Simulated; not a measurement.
# YbAl2Ge2, PBE: a self-consistent calculation at fixed positions

Program: an electronic-structure code (development build), plane waves with its own PAW datasets. The cell is a known structure type with other elements put in, at an estimated volume. It was generated, and needn't be a real material.

## Input

Lengths are in Å, energies in eV and positions fractional. Keys for the starting density, mixing and convergence are left out.

```yaml
crystal:
  lattice:
    - [4.149606, 0.0, 0.0]
    - [-2.074803, 3.593668, 0.0]
    - [0.0, 0.0, 6.522068]
  atoms:
    - { symbol: Yb, position: [0.0, 0.0, 0.0] }
    - { symbol: Al, position: [0.3333, 0.6667, 0.6438] }
    - { symbol: Al, position: [0.6667, 0.3333, 0.3562] }
    - { symbol: Ge, position: [0.3333, 0.6667, 0.2585] }
    - { symbol: Ge, position: [0.6667, 0.3333, 0.7415] }
kpoints:
  mp_grid: { grid: [5, 5, 3], shift: [0.0, 0.0, 0.0] }
magnetization:
  spin_polarized: false
scf:
  occupations: { method: fermi_dirac }
  lower_state_search: "off"
hamiltonian:
  pseudopotentials: { kind: paw }
  xc: pbe
basis:
  ecutwfc: 420
```

## Result

- Free energy: -23461.8298 eV per cell, -4692.3660 eV per atom (its zero depends on the PAW datasets)
- Energy extrapolated to zero smearing: -23461.7641 eV per cell
- Valence electrons: 58
- k-points at the start of the run: 24
- Spin: not polarised

Electrons near each atom are the smooth valence density's integral over a sphere (radii in Å: Yb 1.40, Al 1.40, Ge 1.40). The spheres may overlap, only waves up to 11 Å⁻¹ are summed, and the values aren't ionic charges.

| Atom | Electrons |
|---|---|
| Yb 1 | 22.08 |
| Al 2 | 2.28 |
| Al 3 | 2.28 |
| Ge 4 | 13.32 |
| Ge 5 | 13.32 |

Long-wave Fourier components of the smooth valence density, as its integral over the cell times exp(-iG·r), in electrons:

| h k l | d, Å | Re | Im |
|---|---|---|---|
| 0 0 1 | 6.522 | 17.7 | 0.00 |
| 0 1 0 | 3.594 | 6.43 | 0.00 |
| 1 0 0 | 3.594 | 6.43 | 0.00 |
| 1 -1 0 | 3.594 | 6.42 | 0.00 |
| 0 0 2 | 3.261 | -3.39 | 0.00 |
| 0 1 1 | 3.147 | 34.3 | 0.00 |
| 0 1 -1 | 3.147 | 1.28 | 0.00 |
| 1 0 1 | 3.147 | 1.28 | 0.00 |
| 1 0 -1 | 3.147 | 34.3 | 0.00 |
| 1 -1 1 | 3.147 | 34.3 | 0.00 |
| 1 -1 -1 | 3.147 | 1.29 | 0.00 |
| 0 1 2 | 2.415 | 21.1 | 0.00 |
| 0 1 -2 | 2.415 | 24.0 | 0.00 |
| 1 0 2 | 2.415 | 24.0 | 0.00 |

This state isn't known to be the ground state.
